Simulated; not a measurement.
# NDy, PBE: a self-consistent calculation at fixed positions

Program: an electronic-structure code (development build), plane waves with its own PAW datasets. The cell is a known structure type with other elements put in, then strained and with its atoms displaced. It was generated, and needn't be a real material.

## Input

Lengths are in Å, energies in eV and positions fractional. Keys for the starting density, mixing and convergence are left out.

```yaml
crystal:
  lattice:
    - [0.003413, 2.503063, 2.51129]
    - [2.492118, -0.0005, 2.515203]
    - [2.496562, 2.51142, -0.004944]
  atoms:
    - { symbol: "N", position: [0.067178, 0.971327, 0.024718] }
    - { symbol: Dy, position: [0.558791, 0.416468, 0.511592] }
kpoints:
  mp_grid: { grid: [6, 6, 6], shift: [0.5, 0.5, 0.0] }
magnetization:
  spin_polarized: false
scf:
  occupations: { method: fermi_dirac }
  lower_state_search: "off"
hamiltonian:
  pseudopotentials: { kind: paw }
  xc: pbe
basis:
  ecutwfc: 420
```

## Result

- Free energy: -10988.4104 eV per cell, -5494.2052 eV per atom (its zero depends on the PAW datasets)
- Energy extrapolated to zero smearing: -10988.0689 eV per cell
- Valence electrons: 25
- k-points at the start of the run: 108
- Spin: not polarised

Electrons near each atom are the smooth valence density's integral over a sphere (radii in Å: N 1.02, Dy 1.40). The spheres may overlap, only waves up to 11 Å⁻¹ are summed, and the values aren't ionic charges.

| Atom | Electrons |
|---|---|
| N 1 | 4.74 |
| Dy 2 | 17.97 |

Long-wave Fourier components of the smooth valence density, as its integral over the cell times exp(-iG·r), in electrons:

| h k l | d, Å | Re | Im |
|---|---|---|---|
| 0 0 1 | 2.900 | -8.96 | 0.37 |
| 0 1 0 | 2.893 | -7.34 | -5.58 |
| 1 1 1 | 2.892 | -9.17 | -2.34 |
| 1 0 0 | 2.887 | -8.39 | 3.06 |
| 1 1 0 | 2.516 | 13.7 | 0.97 |
| 1 0 1 | 2.507 | 12.3 | -6.29 |
| 0 1 1 | 2.493 | 12.7 | 4.80 |
| 0 1 -1 | 1.779 | 7.52 | 4.62 |
| 2 1 1 | 1.773 | 8.03 | -3.19 |
| 1 0 -1 | 1.771 | 8.43 | -2.52 |
| 1 1 2 | 1.771 | 8.56 | -0.75 |
| 1 2 1 | 1.770 | 7.46 | 3.80 |
| 1 -1 0 | 1.765 | 5.79 | -6.49 |
| 1 1 -1 | 1.517 | -4.45 | -1.37 |

This state isn't known to be the ground state.
